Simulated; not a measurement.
# La2As4, PBE: a self-consistent calculation at fixed positions

Program: an electronic-structure code (development build), plane waves with its own PAW datasets. The cell is a known structure type with other elements put in, then strained and with its atoms displaced. It was generated, and needn't be a real material.

## Input

Lengths are in Å, energies in eV and positions fractional. Keys for the starting density, mixing and convergence are left out.

```yaml
crystal:
  lattice:
    - [-0.003903, 3.709623, 0.000909]
    - [5.096501, -1.860195, 0.002497]
    - [-0.934073, 1.853974, -7.377375]
  atoms:
    - { symbol: La, position: [0.194039, 0.108704, 0.796509] }
    - { symbol: La, position: [0.863647, 0.880701, 0.190013] }
    - { symbol: As, position: [0.384684, 0.692902, 0.902571] }
    - { symbol: As, position: [0.611754, 0.3073, 0.116523] }
    - { symbol: As, position: [0.849566, 0.25792, 0.551744] }
    - { symbol: As, position: [0.148721, 0.761026, 0.47965] }
kpoints:
  mp_grid: { grid: [5, 4, 3], shift: [0.0, 0.5, 0.0] }
magnetization:
  spin_polarized: false
scf:
  occupations: { method: fermi_dirac }
  lower_state_search: "off"
hamiltonian:
  pseudopotentials: { kind: paw }
  xc: pbe
basis:
  ecutwfc: 420
```

## Result

- Free energy: -31926.2311 eV per cell, -5321.0385 eV per atom (its zero depends on the PAW datasets)
- Energy extrapolated to zero smearing: -31926.1368 eV per cell
- Valence electrons: 82
- k-points at the start of the run: 30
- Spin: not polarised

Electrons near each atom are the smooth valence density's integral over a sphere (radii in Å: La 1.40, As 1.40). The spheres may overlap, only waves up to 11 Å⁻¹ are summed, and the values aren't ionic charges.

| Atom | Electrons |
|---|---|
| La 1 | 8.52 |
| La 2 | 8.44 |
| As 3 | 14.10 |
| As 4 | 14.05 |
| As 5 | 14.03 |
| As 6 | 13.99 |

Long-wave Fourier components of the smooth valence density, as its integral over the cell times exp(-iG·r), in electrons:

| h k l | d, Å | Re | Im |
|---|---|---|---|
| 0 0 1 | 7.377 | 0.75 | 1.62 |
| 0 1 0 | 5.054 | 2.37 | 0.35 |
| 0 1 -1 | 4.438 | -3.16 | 0.27 |
| 0 1 1 | 3.944 | -4.89 | 1.26 |
| 0 0 2 | 3.689 | 16.4 | -5.37 |
| 1 -1 1 | 3.425 | 1.35 | -0.60 |
| 1 0 0 | 3.421 | 1.21 | -1.07 |
| 1 -1 0 | 3.360 | -15.8 | -3.21 |
| 1 0 1 | 3.354 | -10.8 | 0.40 |
| 0 1 -2 | 3.176 | 17.7 | 3.87 |
| 1 -1 2 | 2.903 | -32.4 | 3.83 |
| 1 0 -1 | 2.901 | -32.0 | -1.13 |
| 0 1 2 | 2.815 | -28.1 | 4.20 |
| 1 -1 -1 | 2.788 | 23.2 | 3.25 |

This state isn't known to be the ground state.
